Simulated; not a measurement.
# AlAu2Mn, r2SCAN: a self-consistent calculation at fixed positions

Program: an electronic-structure code (development build), plane waves with its own PAW datasets. The cell is a known structure type with other elements put in, then strained and with its atoms displaced. It was generated, and needn't be a real material.

## Input

Lengths are in Å, energies in eV and positions fractional. Keys for the starting density, mixing and convergence are left out.

```yaml
crystal:
  lattice:
    - [0.025536, 3.187963, 3.211313]
    - [3.080156, 0.043697, 3.193153]
    - [3.130036, 3.219683, -0.006183]
  atoms:
    - { symbol: Al, position: [0.991466, 0.071375, 0.000678] }
    - { symbol: Au, position: [0.244696, 0.200018, 0.26503] }
    - { symbol: Au, position: [0.833519, 0.659663, 0.79761] }
    - { symbol: Mn, position: [0.480241, 0.517095, 0.463389] }
kpoints:
  mp_grid: { grid: [5, 5, 5], shift: [0.5, 0.5, 0.0] }
magnetization:
  spin_polarized: false
scf:
  occupations: { method: fermi_dirac }
  lower_state_search: "off"
hamiltonian:
  pseudopotentials: { kind: paw }
  xc: r2scan
basis:
  ecutwfc: 500
```

## Result

- Free energy: -30768.4916 eV per cell, -7692.1229 eV per atom (its zero depends on the PAW datasets)
- Energy extrapolated to zero smearing: -30768.3989 eV per cell
- Valence electrons: 56
- k-points at the start of the run: 63
- Spin: not polarised

Electrons near each atom are the smooth valence density's integral over a sphere (radii in Å: Al 1.40, Au 1.40, Mn 1.40). The spheres may overlap, only waves up to 11 Å⁻¹ are summed, and the values aren't ionic charges.

| Atom | Electrons |
|---|---|
| Al 1 | 2.68 |
| Au 2 | 18.11 |
| Au 3 | 18.24 |
| Mn 4 | 14.63 |

Long-wave Fourier components of the smooth valence density, as the integral over the cell of the density times exp(-iG·r), in electrons:

| h k l | d, Å | Re | Im |
|---|---|---|---|
| 0 0 1 | 3.682 | -7.62 | -3.25 |
| 1 1 1 | 3.672 | -17.2 | -3.26 |
| 1 0 0 | 3.631 | -3.32 | -3.22 |
| 0 1 0 | 3.604 | -13.8 | -0.67 |
| 1 1 0 | 3.205 | -12.6 | -4.91 |
| 1 0 1 | 3.181 | -9.92 | 13.7 |
| 0 1 1 | 3.092 | -12.3 | -4.85 |
| 2 1 1 | 2.262 | 22.0 | -0.51 |
| 0 1 -1 | 2.253 | 21.0 | 7.04 |
| 1 1 2 | 2.244 | 22.8 | 0.76 |
| 1 0 -1 | 2.234 | 24.7 | -1.69 |
| 1 2 1 | 2.217 | 22.8 | 8.20 |
| 1 -1 0 | 2.191 | 19.3 | -7.59 |
| 1 1 -1 | 1.931 | -6.61 | 1.84 |

This state isn't known to be the ground state. Spin polarisation was switched off, and a magnetic state may lie much lower.
